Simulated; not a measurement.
# ZnWO6Sr2, a composed functional: a self-consistent calculation at fixed positions

Program: an electronic-structure code (development build), plane waves with its own PAW datasets. The cell is strained, with displaced atoms. It was generated, and needn't be a real material.

## Input

Lengths are in Å, energies in eV and positions fractional. Keys for the starting density, mixing and convergence are left out.

```yaml
crystal:
  lattice:
    - [0.057331, 3.858546, 3.934458]
    - [4.214025, -0.074931, 4.06672]
    - [4.061957, 3.83874, 0.077137]
  atoms:
    - { symbol: Zn, position: [0.500163, 0.49906, 0.507157] }
    - { symbol: W, position: [0.001657, 0.001254, 0.007039] }
    - { symbol: O, position: [0.730045, 0.266909, 0.271726] }
    - { symbol: O, position: [0.290369, 0.747614, 0.2515] }
    - { symbol: O, position: [0.280061, 0.708391, 0.734594] }
    - { symbol: O, position: [0.721348, 0.269665, 0.728531] }
    - { symbol: O, position: [0.25559, 0.27551, 0.74285] }
    - { symbol: O, position: [0.708442, 0.723633, 0.28367] }
    - { symbol: Sr, position: [0.262089, 0.255241, 0.253574] }
    - { symbol: Sr, position: [0.76238, 0.758505, 0.748205] }
kpoints:
  mp_grid: { grid: [2, 2, 3], shift: [0, 0, 0] }
magnetization:
  spin_polarized: false
scf:
  occupations: { method: fermi_dirac, width: 0.0641 }
hamiltonian:
  pseudopotentials: { kind: paw }
  xc:
    exchange: hjs_pbesol
    correlation: pbesol
    exx: { coeff: 0.19, omega: 0.177 }
basis:
  ecutwfc: 420
```

## Result

The hybrid ran on the mesh above. Its free energy and density were then corrected to a 4×4×4 mesh, by adding the change that a PBEsol run showed between the two meshes.

- Free energy: -23956.5002 eV per cell, -2395.6500 eV per atom (its zero depends on the PAW datasets)
- Valence electrons: 82
- k-points at the start of the run: 8
- Spin: not polarised

Electrons near each atom are the smooth valence density's integral over a sphere (radii in Å: Zn 1.40, W 1.40, O 0.95, Sr 1.40). The spheres may overlap, only waves up to 11 Å⁻¹ are summed, and the values aren't ionic charges.

| Atom | Electrons |
|---|---|
| Zn 1 | 14.35 |
| W 2 | 12.01 |
| O 3 | 5.64 |
| O 4 | 5.69 |
| O 5 | 5.66 |
| O 6 | 5.72 |
| O 7 | 5.67 |
| O 8 | 5.70 |
| Sr 9 | 8.01 |
| Sr 10 | 8.00 |

Long-wave Fourier components of the smooth valence density, as its integral over the cell times exp(-iG·r), in electrons:

| h k l | d, Å | Re | Im |
|---|---|---|---|
| 0 1 0 | 4.734 | -4.26 | -0.24 |
| 1 1 1 | 4.616 | -5.78 | -0.18 |
| 1 0 0 | 4.534 | -5.59 | -0.10 |
| 0 0 1 | 4.506 | -3.64 | 0.13 |
| 0 1 1 | 4.104 | 17.2 | -1.58 |
| 1 1 0 | 3.958 | 17.2 | -0.23 |
| 1 0 1 | 3.885 | 17.0 | -0.41 |
| 1 2 1 | 2.925 | 15.9 | -4.18 |
| 1 -1 0 | 2.855 | 15.6 | 1.35 |
| 0 1 -1 | 2.791 | 14.9 | 1.46 |
| 1 1 2 | 2.789 | 14.9 | -3.27 |
| 1 0 -1 | 2.778 | 14.9 | -2.38 |
| 2 1 1 | 2.755 | 15.3 | -3.19 |
| 0 2 1 | 2.510 | -0.43 | 0.49 |

This state isn't known to be the ground state.
